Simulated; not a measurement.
# ZnBrF3, PBE: a self-consistent calculation at fixed positions

Program: an electronic-structure code (development build), plane waves with its own PAW datasets. The cell is a known structure type with other elements put in, at an estimated volume. It was generated, and needn't be a real material.

## Input

Lengths are in Å, energies in eV and positions fractional. Keys for the starting density, mixing and convergence are left out.

```yaml
crystal:
  lattice:
    - [4.109404, 0.0, 0.0]
    - [0.0, 4.109404, 0.0]
    - [0.0, 0.0, 4.109404]
  atoms:
    - { symbol: Zn, position: [0.5, 0.5, 0.5] }
    - { symbol: Br, position: [0.0, 0.0, 0.0] }
    - { symbol: F, position: [0.5, 0.5, 0.0] }
    - { symbol: F, position: [0.0, 0.5, 0.5] }
    - { symbol: F, position: [0.5, 0.0, 0.5] }
kpoints:
  mp_grid: { grid: [5, 5, 5], shift: [0.5, 0.5, 0.5] }
magnetization:
  spin_polarized: false
scf:
  occupations: { method: gaussian, width: 0.0576 }
  lower_state_search: "off"
hamiltonian:
  pseudopotentials: { kind: paw }
  xc: pbe
basis:
  ecutwfc: 420
```

## Result

- Free energy: -8524.7112 eV per cell, -1704.9422 eV per atom (its zero depends on the PAW datasets)
- Energy extrapolated to zero smearing: -8524.7001 eV per cell
- Valence electrons: 40
- k-points at the start of the run: 10
- Spin: not polarised

Electrons near each atom are the smooth valence density's integral over a sphere (radii in Å: Zn 1.40, Br 1.40, F 0.96). The spheres may overlap, only waves up to 11 Å⁻¹ are summed, and the values aren't ionic charges.

| Atom | Electrons |
|---|---|
| Zn 1 | 11.39 |
| Br 2 | 5.56 |
| F 3 | 6.63 |
| F 4 | 6.63 |
| F 5 | 6.63 |

Long-wave Fourier components of the smooth valence density, as its integral over the cell times exp(-iG·r), in electrons:

| h k l | d, Å | Re | Im |
|---|---|---|---|
| 0 0 1 | 4.109 | -11.5 | 0.00 |
| 0 1 0 | 4.109 | -11.5 | 0.00 |
| 1 0 0 | 4.109 | -11.5 | 0.00 |
| 0 1 1 | 2.906 | 5.40 | 0.00 |
| 0 1 -1 | 2.906 | 5.40 | 0.00 |
| 1 0 1 | 2.906 | 5.40 | 0.00 |
| 1 0 -1 | 2.906 | 5.40 | 0.00 |
| 1 1 0 | 2.906 | 5.40 | 0.00 |
| 1 -1 0 | 2.906 | 5.40 | 0.00 |
| 1 1 1 | 2.373 | 8.19 | 0.00 |
| 1 1 -1 | 2.373 | 8.19 | 0.00 |
| 1 -1 1 | 2.373 | 8.19 | 0.00 |
| 1 -1 -1 | 2.373 | 8.19 | 0.00 |
| 0 0 2 | 2.055 | 19.8 | 0.00 |

This state isn't known to be the ground state.
